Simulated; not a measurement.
# Cs2Cu2S8Se, r2SCAN: a self-consistent calculation at fixed positions

Program: an electronic-structure code (development build), plane waves with its own PAW datasets. The cell is a crystal's, with a point defect. It was generated, and needn't be a real material.

## Input

Lengths are in Å, energies in eV and positions fractional. Keys for the starting density, mixing and convergence are left out.

```yaml
crystal:
  lattice:
    - [5.529388, 0.006161, 0.008418]
    - [-2.554618, 6.76481, 0.138457]
    - [-1.11813, -2.766352, 8.53196]
  atoms:
    - { symbol: Cs, position: [0.443364, 0.677956, 0.276828] }
    - { symbol: Cs, position: [0.621262, 0.35905, 0.724021] }
    - { symbol: Cu, position: [0.204218, 0.992202, 0.993728] }
    - { symbol: Cu, position: [0.69289, 0.008033, 0.986672] }
    - { symbol: S, position: [0.969997, 0.048837, 0.795682] }
    - { symbol: S, position: [0.019302, 0.908084, 0.167403] }
    - { symbol: S, position: [0.7388, 0.297649, 0.159302] }
    - { symbol: S, position: [0.342335, 0.74485, 0.868962] }
    - { symbol: S, position: [0.093969, 0.173338, 0.361987] }
    - { symbol: S, position: [0.884339, 0.804015, 0.646355] }
    - { symbol: S, position: [0.747948, 0.209868, 0.31899] }
    - { symbol: S, position: [0.247662, 0.759489, 0.636373] }
    - { symbol: Se, position: [0.045235, 0.908683, 0.407263] }
kpoints:
  mp_grid: { grid: [4, 3, 2], shift: [0.0, 0.0, 0.5] }
magnetization:
  spin_polarized: false
scf:
  occupations: { method: fermi_dirac, width: 0.13 }
  lower_state_search: "off"
hamiltonian:
  pseudopotentials: { kind: paw }
  xc: r2scan
basis:
  ecutwfc: 500
```

## Result

- Free energy: -37356.8906 eV per cell, -2873.6070 eV per atom (its zero depends on the PAW datasets)
- Energy extrapolated to zero smearing: -37356.7663 eV per cell
- Valence electrons: 120
- k-points at the start of the run: 12
- Spin: not polarised

Electrons near each atom are the smooth valence density's integral over a sphere (radii in Å: Cs 1.40, Cu 1.40, S 1.32, Se 1.40). The spheres may overlap, only waves up to 11 Å⁻¹ are summed, and the values aren't ionic charges.

| Atom | Electrons |
|---|---|
| Cs 1 | 6.72 |
| Cs 2 | 6.68 |
| Cu 3 | 18.89 |
| Cu 4 | 18.86 |
| S 5 | 5.84 |
| S 6 | 5.81 |
| S 7 | 6.08 |
| S 8 | 5.55 |
| S 9 | 6.03 |
| S 10 | 5.90 |
| S 11 | 6.24 |
| S 12 | 5.44 |
| Se 13 | 15.69 |

Long-wave Fourier components of the smooth valence density, as its integral over the cell times exp(-iG·r), in electrons:

| h k l | d, Å | Re | Im |
|---|---|---|---|
| 0 0 1 | 8.590 | 19.6 | -6.77 |
| 0 1 0 | 6.482 | 53.3 | 10.7 |
| 0 1 -1 | 6.086 | 29.1 | -1.09 |
| 1 -1 0 | 5.060 | 4.75 | -10.3 |
| 1 0 0 | 5.047 | 15.3 | -0.78 |
| 1 0 -1 | 4.845 | -12.8 | 10.6 |
| 0 1 1 | 4.579 | 21.5 | -10.1 |
| 1 -1 1 | 4.366 | -10.7 | 3.15 |
| 1 -1 -1 | 4.354 | -12.5 | 10.8 |
| 0 0 2 | 4.295 | 16.1 | 14.2 |
| 0 1 -2 | 4.177 | 36.3 | -10.5 |
| 1 0 1 | 3.984 | -12.4 | -4.11 |
| 1 0 -2 | 3.700 | -1.85 | -14.2 |
| 1 1 -1 | 3.534 | -2.99 | 3.37 |

This state isn't known to be the ground state.
